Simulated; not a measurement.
# Rh3, PBEsol: a self-consistent calculation at fixed positions

Program: an electronic-structure code (development build), plane waves with its own PAW datasets. The cell is a crystal's, with a point defect. It was generated, and needn't be a real material.

## Input

Lengths are in Å, energies in eV and positions fractional. Keys for the starting density, mixing and convergence are left out.

```yaml
crystal:
  lattice:
    - [4.178828, 2.306167, 0.004261]
    - [-1.384538, 2.29161, -0.028158]
    - [1.422923, 2.262063, 4.305919]
  atoms:
    - { symbol: Rh, position: [0.991353, 0.394388, 0.293354] }
    - { symbol: Rh, position: [0.560726, 0.867491, 0.256357] }
    - { symbol: Rh, position: [0.430426, 0.079743, 0.756259] }
kpoints:
  mp_grid: { grid: [4, 7, 4], shift: [0.0, 0.5, 0.5] }
magnetization:
  spin_polarized: false
scf:
  occupations: { method: cold, width: 0.0115 }
  lower_state_search: "off"
hamiltonian:
  pseudopotentials: { kind: paw }
  xc: pbesol
basis:
  ecutwfc: 420
```

## Result

- Free energy: -19013.6089 eV per cell, -6337.8696 eV per atom (its zero depends on the PAW datasets)
- Energy extrapolated to zero smearing: -19013.6089 eV per cell
- Valence electrons: 51
- k-points at the start of the run: 56
- Spin: not polarised

Electrons near each atom are the smooth valence density's integral over a sphere (radii in Å: Rh 1.40). The spheres may overlap, only waves up to 11 Å⁻¹ are summed, and the values aren't ionic charges.

| Atom | Electrons |
|---|---|
| Rh 1 | 16.23 |
| Rh 2 | 16.24 |
| Rh 3 | 16.15 |

Long-wave Fourier components of the smooth valence density, as its integral over the cell times exp(-iG·r), in electrons:

| h k l | d, Å | Re | Im |
|---|---|---|---|
| 0 0 1 | 4.317 | -3.62 | -12.8 |
| 1 0 1 | 4.177 | 7.65 | -12.9 |
| 1 0 0 | 4.173 | -10.9 | 0.08 |
| 0 1 0 | 2.570 | 6.95 | -3.25 |
| 0 1 1 | 2.540 | 7.62 | 9.75 |
| 1 0 2 | 2.466 | 8.25 | 3.17 |
| 1 0 -1 | 2.463 | -9.66 | 7.80 |
| 2 0 1 | 2.385 | -13.6 | -8.49 |
| 1 -1 0 | 2.373 | -14.8 | 5.89 |
| 1 1 1 | 2.295 | -7.55 | 6.62 |
| 0 0 2 | 2.159 | -21.1 | 4.97 |
| 1 -1 1 | 2.096 | 17.9 | 2.29 |
| 2 0 2 | 2.088 | -16.0 | 3.23 |
| 2 0 0 | 2.086 | 16.7 | 1.34 |

This state isn't known to be the ground state.
